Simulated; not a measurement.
# Br2Ba2H2, PBEsol with spin-orbit coupling: a self-consistent calculation at fixed positions

Program: an electronic-structure code (development build), plane waves with its own PAW datasets. The cell matches entry 1534959 of the Crystallography Open Database, at 0.977 times its volume per atom.

## Input

Lengths are in Å, energies in eV and positions fractional. Keys for the starting density, mixing and convergence are left out.

```yaml
crystal:
  lattice:
    - [4.4975304, 0.0, 0.0]
    - [0.0, 4.4975304, 0.0]
    - [0.0, 0.0, 7.33379296]
  atoms:
    - { symbol: Br, position: [0.25, 0.25, 0.6556] }
    - { symbol: Br, position: [0.75, 0.75, 0.3444] }
    - { symbol: Ba, position: [0.25, 0.25, 0.196] }
    - { symbol: Ba, position: [0.75, 0.75, 0.804] }
    - { symbol: H, position: [0.75, 0.25, 0.0] }
    - { symbol: H, position: [0.25, 0.75, 0.0] }
kpoints:
  mp_grid: { grid: [4, 4, 3], shift: [0.0, 0.0, 0.0] }
magnetization:
  noncollinear: true
  spin_orbit: true
scf:
  occupations: { method: methfessel_paxton, width: 0.0148 }
hamiltonian:
  pseudopotentials: { kind: paw_fr }
  xc: pbesol
basis:
  ecutwfc: 420
```

## Result

- Free energy: -17248.3106 eV per cell, -2874.7184 eV per atom (its zero depends on the PAW datasets)
- Energy extrapolated to zero smearing: -17248.3106 eV per cell
- Valence electrons: 36
- k-points at the start of the run: 12
- Spin: spinor wavefunctions, with every site's spin moment under 0.01 μB

Electrons near each atom are the smooth valence density's integral over a sphere (radii in Å: Br 1.40, Ba 1.40, H 0.66). The spheres may overlap, only waves up to 11 Å⁻¹ are summed, and the values aren't ionic charges.

| Atom | Electrons |
|---|---|
| Br 1 | 6.09 |
| Br 2 | 6.09 |
| Ba 3 | 7.34 |
| Ba 4 | 7.34 |
| H 5 | 0.62 |
| H 6 | 0.62 |

Long-wave Fourier components of the smooth valence density, as its integral over the cell times exp(-iG·r), in electrons:

| h k l | d, Å | Re | Im |
|---|---|---|---|
| 0 0 1 | 7.334 | 0.60 | 0.00 |
| 0 1 1 | 3.834 | -2.47 | 0.00 |
| 0 1 -1 | 3.834 | 2.47 | 0.00 |
| 1 0 1 | 3.834 | -2.47 | 0.00 |
| 1 0 -1 | 3.834 | 2.47 | 0.00 |
| 0 0 2 | 3.667 | -8.36 | 0.00 |
| 1 1 0 | 3.180 | -12.3 | 0.00 |
| 1 -1 0 | 3.180 | 12.3 | 0.00 |
| 1 1 1 | 2.918 | 2.49 | 0.00 |
| 1 1 -1 | 2.918 | 2.49 | 0.00 |
| 1 -1 1 | 2.918 | -2.49 | 0.00 |
| 1 -1 -1 | 2.918 | -2.49 | 0.00 |
| 0 1 2 | 2.842 | -8.65 | 0.00 |
| 0 1 -2 | 2.842 | 8.65 | 0.00 |

This state isn't known to be the ground state.
